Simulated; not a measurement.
# Dy2N2, PBE: a self-consistent calculation at fixed positions

Program: an electronic-structure code (development build), plane waves with its own PAW datasets. The cell is disordered. It was generated, and needn't be a real material.

## Input

Lengths are in Å, energies in eV and positions fractional. Keys for the starting density, mixing and convergence are left out.

```yaml
crystal:
  lattice:
    - [4.232543, 0.378859, -0.126193]
    - [0.603863, 3.896087, 0.011808]
    - [0.208815, -0.37176, 4.154569]
  atoms:
    - { symbol: Dy, position: [0.875957, 0.994574, 0.717722] }
    - { symbol: Dy, position: [0.340027, 0.169814, 0.232367] }
    - { symbol: "N", position: [0.194961, 0.425879, 0.754492] }
    - { symbol: "N", position: [0.794966, 0.488931, 0.394725] }
kpoints:
  mp_grid: { grid: [5, 5, 4], shift: [0.5, 0.0, 0.0] }
magnetization:
  spin_polarized: false
scf:
  occupations: { method: fermi_dirac }
  lower_state_search: "off"
hamiltonian:
  pseudopotentials: { kind: paw }
  xc: pbe
basis:
  ecutwfc: 420
```

## Result

- Free energy: -21972.6414 eV per cell, -5493.1603 eV per atom (its zero depends on the PAW datasets)
- Energy extrapolated to zero smearing: -21972.0201 eV per cell
- Valence electrons: 50
- k-points at the start of the run: 51
- Spin: not polarised

Electrons near each atom are the smooth valence density's integral over a sphere (radii in Å: Dy 1.40, N 1.02). The spheres may overlap, only waves up to 11 Å⁻¹ are summed, and the values aren't ionic charges.

| Atom | Electrons |
|---|---|
| Dy 1 | 18.09 |
| Dy 2 | 18.11 |
| N 3 | 4.70 |
| N 4 | 4.60 |

Long-wave Fourier components of the smooth valence density, as its integral over the cell times exp(-iG·r), in electrons:

| h k l | d, Å | Re | Im |
|---|---|---|---|
| 0 0 1 | 4.162 | -4.60 | 1.44 |
| 1 0 0 | 4.125 | 5.27 | -2.06 |
| 0 1 0 | 3.814 | 14.0 | -14.5 |
| 1 1 0 | 3.215 | -7.58 | 9.43 |
| 1 0 1 | 2.978 | -17.2 | 10.4 |
| 0 1 -1 | 2.935 | 10.6 | -6.44 |
| 1 0 -1 | 2.884 | 10.6 | -21.2 |
| 0 1 1 | 2.703 | -8.75 | 3.84 |
| 1 1 -1 | 2.601 | 8.80 | -16.5 |
| 1 -1 0 | 2.513 | 12.8 | -2.02 |
| 1 1 1 | 2.491 | -13.2 | 17.3 |
| 1 -1 1 | 2.225 | -19.2 | 2.78 |
| 1 -1 -1 | 2.084 | 17.1 | -3.53 |
| 0 0 2 | 2.081 | -18.9 | -3.36 |

This state isn't known to be the ground state.
